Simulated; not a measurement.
# Si18C17, PBE: a self-consistent calculation at fixed positions

Program: an electronic-structure code (development build), plane waves with its own PAW datasets. The cell is a crystal's, with a point defect. It was generated, and needn't be a real material.

## Input

Lengths are in Å, energies in eV and positions fractional. Keys for the starting density, mixing and convergence are left out.

```yaml
crystal:
  lattice:
    - [9.16923928, 0.0, 0.0]
    - [-4.58461964, 7.94079415, 0.0]
    - [0.0, 0.0, 4.93610715]
  atoms:
    - { symbol: Si, position: [0.111111111, 0.888888889, 0.0] }
    - { symbol: Si, position: [0.111111111, 0.222222222, 0.0] }
    - { symbol: Si, position: [0.111111111, 0.555555556, 0.0], spin: 0.25 }
    - { symbol: Si, position: [0.444444444, 0.888888889, 0.0] }
    - { symbol: Si, position: [0.444444444, 0.222222222, 0.0] }
    - { symbol: Si, position: [0.444444444, 0.555555556, 0.0] }
    - { symbol: Si, position: [0.777777778, 0.888888889, 0.0] }
    - { symbol: Si, position: [0.777777778, 0.222222222, 0.0], spin: 0.25 }
    - { symbol: Si, position: [0.777777778, 0.555555556, 0.0], spin: 0.25 }
    - { symbol: Si, position: [0.222222222, 0.777777778, 0.5] }
    - { symbol: Si, position: [0.222222222, 0.111111111, 0.5] }
    - { symbol: Si, position: [0.222222222, 0.444444444, 0.5] }
    - { symbol: Si, position: [0.555555556, 0.777777778, 0.5] }
    - { symbol: Si, position: [0.555555556, 0.111111111, 0.5] }
    - { symbol: Si, position: [0.555555556, 0.444444444, 0.5] }
    - { symbol: Si, position: [0.888888889, 0.777777778, 0.5] }
    - { symbol: Si, position: [0.888888889, 0.111111111, 0.5] }
    - { symbol: Si, position: [0.888888889, 0.444444444, 0.5], spin: 0.25 }
    - { symbol: C, position: [0.111111111, 0.888888889, 0.379] }
    - { symbol: C, position: [0.111111111, 0.222222222, 0.379] }
    - { symbol: C, position: [0.111111111, 0.555555556, 0.379] }
    - { symbol: C, position: [0.444444444, 0.888888889, 0.379] }
    - { symbol: C, position: [0.444444444, 0.222222222, 0.379] }
    - { symbol: C, position: [0.444444444, 0.555555556, 0.379] }
    - { symbol: C, position: [0.777777778, 0.888888889, 0.379] }
    - { symbol: C, position: [0.777777778, 0.222222222, 0.379] }
    - { symbol: C, position: [0.777777778, 0.555555556, 0.379] }
    - { symbol: C, position: [0.222222222, 0.777777778, 0.879] }
    - { symbol: C, position: [0.222222222, 0.111111111, 0.879] }
    - { symbol: C, position: [0.222222222, 0.444444444, 0.879] }
    - { symbol: C, position: [0.555555556, 0.777777778, 0.879] }
    - { symbol: C, position: [0.555555556, 0.111111111, 0.879] }
    - { symbol: C, position: [0.555555556, 0.444444444, 0.879] }
    - { symbol: C, position: [0.888888889, 0.777777778, 0.879] }
    - { symbol: C, position: [0.888888889, 0.111111111, 0.879] }
kpoints:
  mp_grid: { grid: [3, 3, 4], shift: [0.0, 0.0, 0.0] }
magnetization:
  spin_polarized: true
scf:
  occupations: { method: fermi_dirac, width: 0.0314 }
hamiltonian:
  pseudopotentials: { kind: paw }
  xc: pbe
basis:
  ecutwfc: 420
total_charge: 1
```

## Result

- Free energy: -15723.8522 eV per cell, -449.2529 eV per atom (its zero depends on the PAW datasets)
- Energy extrapolated to zero smearing: -15723.8403 eV per cell
- Valence electrons: 139
- k-points at the start of the run: 10
- Spin: collinear, with every site's spin moment under 0.01 μB

Electrons near each atom are the smooth valence density's integral over a sphere (radii in Å: Si 1.40, C 1.06). The spheres may overlap, only waves up to 11 Å⁻¹ are summed, and the values aren't ionic charges.

| Atom | Electrons |
|---|---|
| Si 1 | 4.65 |
| Si 2 | 4.65 |
| Si 3 | 4.18 |
| Si 4 | 4.64 |
| Si 5 | 4.65 |
| Si 6 | 4.64 |
| Si 7 | 4.64 |
| Si 8 | 4.18 |
| Si 9 | 4.18 |
| Si 10 | 4.65 |
| Si 11 | 4.65 |
| Si 12 | 4.65 |
| Si 13 | 4.66 |
| Si 14 | 4.65 |
| Si 15 | 4.65 |
| Si 16 | 4.65 |
| Si 17 | 4.65 |
| Si 18 | 4.15 |
| C 19 | 4.32 |
| C 20 | 4.32 |
| C 21 | 4.29 |
| C 22 | 4.32 |
| C 23 | 4.32 |
| C 24 | 4.32 |
| C 25 | 4.32 |
| C 26 | 4.29 |
| C 27 | 4.29 |
| C 28 | 4.30 |
| C 29 | 4.32 |
| C 30 | 4.30 |
| C 31 | 4.32 |
| C 32 | 4.30 |
| C 33 | 4.30 |
| C 34 | 4.30 |
| C 35 | 4.30 |

Long-wave Fourier components of the smooth valence density, as its integral over the cell times exp(-iG·r), in electrons:

| h k l | d, Å | Re | Im |
|---|---|---|---|
| 0 1 0 | 7.941 | 3.60 | 1.30 |
| 1 0 0 | 7.941 | -2.93 | -2.47 |
| 1 -1 0 | 7.941 | 3.60 | 1.30 |
| 0 0 1 | 4.936 | -2.47 | -2.34 |
| 1 1 0 | 4.585 | 1.64 | 2.85 |
| 1 -2 0 | 4.585 | -3.29 | 0.00 |
| 2 -1 0 | 4.585 | 1.64 | 2.85 |
| 0 1 1 | 4.192 | 1.37 | 2.79 |
| 0 1 -1 | 4.192 | 2.86 | -1.24 |
| 1 0 1 | 4.192 | -0.36 | -3.09 |
| 1 0 -1 | 4.192 | -3.10 | 0.21 |
| 1 -1 1 | 4.192 | 1.37 | 2.79 |
| 1 -1 -1 | 4.192 | 2.86 | -1.24 |
| 0 2 0 | 3.970 | -2.48 | -1.94 |

This state isn't known to be the ground state.
